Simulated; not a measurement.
# HCo2Sn, PBEsol: a self-consistent calculation at fixed positions

Program: an electronic-structure code (development build), plane waves with its own PAW datasets. The cell is a known structure type with other elements put in, at an estimated volume, with no exact symmetry. It was generated, and needn't be a real material.

## Input

Lengths are in Å, energies in eV and positions fractional. Keys for the starting density, mixing and convergence are left out.

```yaml
crystal:
  lattice:
    - [0.007647, 2.974991, 2.941821]
    - [2.988912, 0.032978, 2.91649]
    - [2.976767, 2.937515, 0.045123]
  atoms:
    - { symbol: H, position: [0.45148, 0.476029, 0.471964] }
    - { symbol: Co, position: [0.761066, 0.657028, 0.703869], spin: 2.54, spin_axis: [-0.37948, -0.65043, -0.65798] }
    - { symbol: Sn, position: [0.019439, 0.014484, 0.992459] }
    - { symbol: Co, position: [0.200963, 0.280383, 0.239583], spin: 2.54, spin_axis: [0.0886, 0.17206, -0.98109] }
kpoints:
  mp_grid: { grid: [5, 5, 5], shift: [0.5, 0.0, 0.0] }
magnetization:
  noncollinear: true
  spin_orbit: false
scf:
  occupations: { method: fermi_dirac, width: 0.0363 }
hamiltonian:
  pseudopotentials: { kind: paw }
  xc: pbesol
basis:
  ecutwfc: 420
```

## Result

The moments were held by a constraint that the input above leaves out: spin_locking {"lock_directions": true}.

- Free energy: -16147.9953 eV per cell, -4036.9988 eV per atom (its zero depends on the PAW datasets)
- Energy extrapolated to zero smearing: -16147.9881 eV per cell
- Valence electrons: 49
- k-points at the start of the run: 63
- Spin: spinor wavefunctions
- Total spin moment of the cell: about (-0.1, -0.1, -0.3) μB

Electrons near each atom are the smooth valence density's integral over a sphere (radii in Å: H 0.66, Co 1.39, Sn 1.40). The spheres may overlap, only waves up to 11 Å⁻¹ are summed, and the values aren't ionic charges. The spin moments are the program's own, under a smooth weight round each atom that overlaps its neighbours', so an atom can show some of a neighbour's spin and they needn't add up to the total.

| Atom | Electrons | Spin moment (x, y, z), μB |
|---|---|---|
| H 1 | 0.43 | 0.00, 0.00, 0.01 |
| Co 2 | 16.87 | -0.08, -0.13, -0.14 |
| Sn 3 | 12.80 | 0.00, 0.00, 0.01 |
| Co 4 | 16.74 | 0.01, 0.02, -0.16 |

Long-wave Fourier components of the smooth valence density, as its integral over the cell times exp(-iG·r), in electrons:

| h k l | d, Å | Re | Im |
|---|---|---|---|
| 1 1 1 | 3.430 | 15.7 | 2.03 |
| 1 0 0 | 3.418 | 13.4 | -0.68 |
| 0 1 0 | 3.378 | -1.69 | -2.90 |
| 0 0 1 | 3.359 | 5.32 | -0.21 |
| 0 1 1 | 2.979 | -11.8 | -8.27 |
| 1 0 1 | 2.939 | -15.3 | -7.62 |
| 1 1 0 | 2.906 | -14.8 | -9.03 |
| 1 -1 0 | 2.094 | 22.4 | -1.40 |
| 2 1 1 | 2.092 | 21.7 | 10.1 |
| 1 1 2 | 2.091 | 19.9 | 10.9 |
| 1 2 1 | 2.087 | 17.2 | 8.50 |
| 1 0 -1 | 2.073 | 24.5 | -1.98 |
| 0 1 -1 | 2.042 | 24.2 | -0.38 |
| 1 2 2 | 1.797 | -3.98 | -10.7 |
